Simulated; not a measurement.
# Dy2As2, PBE: a self-consistent calculation at fixed positions

Program: an electronic-structure code (development build), plane waves with its own PAW datasets. The cell matches entry 9008623 of the Crystallography Open Database, at 1.026 times its volume per atom.

## Input

Lengths are in Å, energies in eV and positions fractional. Keys for the starting density, mixing and convergence are left out.

```yaml
crystal:
  lattice:
    - [0.0, 2.91489564, 2.91489564]
    - [5.82979128, 0.0, 5.82979128]
    - [2.91489564, 2.91489564, 0.0]
  atoms:
    - { symbol: Dy, position: [0.0, 0.0, 0.0], spin: 5.0 }
    - { symbol: Dy, position: [0.0, 0.5, 0.0], spin: -5.0 }
    - { symbol: As, position: [0.5, 0.25, 0.5] }
    - { symbol: As, position: [0.5, 0.75, 0.5] }
kpoints:
  mp_grid: { grid: [5, 3, 5], shift: [0.0, 0.5, 0.0] }
magnetization:
  spin_polarized: true
scf:
  occupations: { method: fermi_dirac }
hamiltonian:
  pseudopotentials: { kind: paw }
  xc: pbe
basis:
  ecutwfc: 420
```

## Result

- Free energy: -30928.7656 eV per cell, -7732.1914 eV per atom (its zero depends on the PAW datasets)
- Energy extrapolated to zero smearing: -30928.6077 eV per cell
- Valence electrons: 70
- k-points at the start of the run: 24
- Spin: collinear
- Total spin moment of the cell: about 0.0 μB

Electrons near each atom are the smooth valence density's integral over a sphere (radii in Å: Dy 1.40, As 1.40). The spheres may overlap, only waves up to 11 Å⁻¹ are summed, and the values aren't ionic charges. The spin moments are the program's own, from other spheres that don't overlap.

| Atom | Electrons | Spin moment, μB |
|---|---|---|
| Dy 1 | 17.80 | 4.76 |
| Dy 2 | 17.80 | -4.76 |
| As 3 | 14.26 | 0.00 |
| As 4 | 14.26 | 0.00 |

Long-wave Fourier components of the smooth valence density, as its integral over the cell times exp(-iG·r), in electrons:

| h k l | d, Å | Re | Im |
|---|---|---|---|
| 0 0 1 | 3.366 | 5.30 | 0.00 |
| 0 2 0 | 3.366 | 5.33 | 0.00 |
| 1 0 0 | 3.366 | 5.30 | 0.00 |
| 1 2 1 | 3.366 | 5.31 | 0.00 |
| 0 2 1 | 2.915 | 44.4 | 0.00 |
| 1 0 1 | 2.915 | 44.4 | 0.00 |
| 1 2 0 | 2.915 | 44.4 | 0.00 |
| 1 -2 0 | 2.061 | 32.4 | 0.00 |
| 0 2 -1 | 2.061 | 32.4 | 0.00 |
| 1 0 -1 | 2.061 | 32.5 | 0.00 |
| 1 4 1 | 2.061 | 32.5 | 0.00 |
| 2 2 1 | 2.061 | 32.5 | 0.00 |
| 1 2 2 | 2.061 | 32.5 | 0.00 |
| 0 2 2 | 1.758 | 2.13 | 0.00 |

This state isn't known to be the ground state. An open f shell has many self-consistent states, and a run often ends in a higher one.
